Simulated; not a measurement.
# S4Tl2In2, PBE: a self-consistent calculation at fixed positions

Program: an electronic-structure code (development build), plane waves with its own PAW datasets. The cell matches entry 7222901 of the Crystallography Open Database, at 1.036 times its volume per atom. It carries a charge of -1 e.

## Input

Lengths are in Å, energies in eV and positions fractional. Keys for the starting density, mixing and convergence are left out.

```yaml
crystal:
  lattice:
    - [3.875839, 0.0, 0.0]
    - [-1.93792, 3.356578, 0.0]
    - [0.0, 0.0, 15.058091]
  atoms:
    - { symbol: S, position: [0.3333, 0.6667, 0.595], spin: 0.125 }
    - { symbol: S, position: [0.6666, 0.3333, 0.095], spin: 0.125 }
    - { symbol: S, position: [0.3333, 0.6667, 0.905], spin: 0.125 }
    - { symbol: S, position: [0.6667, 0.3334, 0.405], spin: 0.125 }
    - { symbol: Tl, position: [0.3333, 0.6667, 0.25], spin: 0.125 }
    - { symbol: Tl, position: [0.6666, 0.3333, 0.75], spin: 0.125 }
    - { symbol: In, position: [0.0, 0.0, 0.0], spin: 0.125 }
    - { symbol: In, position: [0.0, 0.0, 0.5], spin: 0.125 }
kpoints:
  mp_grid: { grid: [5, 5, 2], shift: [0.0, 0.0, 0.0] }
magnetization:
  spin_polarized: true
scf:
  occupations: { method: fermi_dirac, width: 0.0212 }
hamiltonian:
  pseudopotentials: { kind: paw }
  xc: pbe
basis:
  ecutwfc: 420
total_charge: -1.0
```

## Result

- Free energy: -37687.7437 eV per cell, -4710.9680 eV per atom (its zero depends on the PAW datasets)
- Energy extrapolated to zero smearing: -37687.7413 eV per cell
- Valence electrons: 77
- k-points at the start of the run: 26
- Spin: collinear
- Total spin moment of the cell: about 0.1 μB

Electrons near each atom are the smooth valence density's integral over a sphere (radii in Å: S 1.32, Tl 1.40, In 1.40). The spheres may overlap, only waves up to 11 Å⁻¹ are summed, and the values aren't ionic charges. The spin moments are the program's own, from other spheres that don't overlap.

| Atom | Electrons | Spin moment, μB |
|---|---|---|
| S 1 | 5.34 | 0.01 |
| S 2 | 5.34 | 0.01 |
| S 3 | 5.34 | 0.01 |
| S 4 | 5.34 | 0.01 |
| Tl 5 | 11.21 | 0.02 |
| Tl 6 | 11.21 | 0.02 |
| In 7 | 11.45 | 0.01 |
| In 8 | 11.45 | 0.01 |

Long-wave Fourier components of the smooth valence density, as the integral over the cell of the density times exp(-iG·r), in electrons:

| h k l | d, Å | Re | Im |
|---|---|---|---|
| 0 0 2 | 7.529 | 8.07 | 0.00 |
| 0 0 4 | 3.764 | 24.2 | 0.00 |
| 0 1 0 | 3.357 | 2.40 | 0.00 |
| 1 -1 0 | 3.357 | 2.39 | 0.00 |
| 1 0 0 | 3.357 | 2.39 | 0.00 |
| 0 1 1 | 3.276 | 7.10 | 0.00 |
| 0 1 -1 | 3.276 | -7.10 | 0.00 |
| 1 -1 1 | 3.276 | 7.10 | 0.00 |
| 1 -1 -1 | 3.276 | -7.10 | 0.00 |
| 1 0 1 | 3.276 | -7.10 | 0.00 |
| 1 0 -1 | 3.276 | 7.10 | 0.00 |
| 0 1 2 | 3.066 | 20.3 | 0.00 |
| 0 1 -2 | 3.066 | 20.3 | 0.00 |
| 1 -1 2 | 3.066 | 20.3 | 0.00 |

This state isn't known to be the ground state.
